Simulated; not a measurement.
# ZnO2C2, PBE: a self-consistent calculation at fixed positions

Program: an electronic-structure code (development build), plane waves with its own PAW datasets. The cell is a known structure type with other elements put in, at an estimated volume. It was generated, and needn't be a real material.

## Input

Lengths are in Å, energies in eV and positions fractional. Keys for the starting density, mixing and convergence are left out.

```yaml
crystal:
  lattice:
    - [3.265643, 0.0, 0.0]
    - [-1.632821, 2.828131, 0.0]
    - [0.0, 0.0, 4.810525]
  atoms:
    - { symbol: Zn, position: [0.0, 0.0, 0.0] }
    - { symbol: O, position: [0.3333, 0.6667, 0.2153] }
    - { symbol: O, position: [0.6667, 0.3333, 0.7847] }
    - { symbol: C, position: [0.3333, 0.6667, 0.4537] }
    - { symbol: C, position: [0.6667, 0.3333, 0.5463] }
kpoints:
  mp_grid: { grid: [6, 6, 4], shift: [0.0, 0.0, 0.5] }
magnetization:
  spin_polarized: false
scf:
  occupations: { method: fermi_dirac }
  lower_state_search: "off"
hamiltonian:
  pseudopotentials: { kind: paw }
  xc: pbe
basis:
  ecutwfc: 420
```

## Result

- Free energy: -4947.9616 eV per cell, -989.5923 eV per atom (its zero depends on the PAW datasets)
- Energy extrapolated to zero smearing: -4947.9424 eV per cell
- Valence electrons: 32
- k-points at the start of the run: 42
- Spin: not polarised

Electrons near each atom are the smooth valence density's integral over a sphere (radii in Å: Zn 1.40, O 0.95, C 1.06). The spheres may overlap, only waves up to 11 Å⁻¹ are summed, and the values aren't ionic charges.

| Atom | Electrons |
|---|---|
| Zn 1 | 11.34 |
| O 2 | 6.25 |
| O 3 | 6.25 |
| C 4 | 5.06 |
| C 5 | 5.06 |

Long-wave Fourier components of the smooth valence density, as its integral over the cell times exp(-iG·r), in electrons:

| h k l | d, Å | Re | Im |
|---|---|---|---|
| 0 0 1 | 4.811 | 6.33 | 0.00 |
| 0 1 0 | 2.828 | 1.73 | 0.00 |
| 1 0 0 | 2.828 | 1.73 | 0.00 |
| 1 -1 0 | 2.828 | 1.72 | 0.00 |
| 1 0 1 | 2.438 | 1.11 | 0.00 |
| 1 0 -1 | 2.438 | 15.5 | 0.00 |
| 0 1 1 | 2.438 | 15.5 | 0.00 |
| 0 1 -1 | 2.438 | 1.11 | 0.00 |
| 1 -1 1 | 2.438 | 15.5 | 0.00 |
| 1 -1 -1 | 2.438 | 1.12 | 0.00 |
| 0 0 2 | 2.405 | 3.69 | 0.00 |
| 0 1 2 | 1.832 | 8.92 | 0.00 |
| 0 1 -2 | 1.832 | 6.36 | 0.00 |
| 1 0 2 | 1.832 | 6.36 | 0.00 |

This state isn't known to be the ground state.
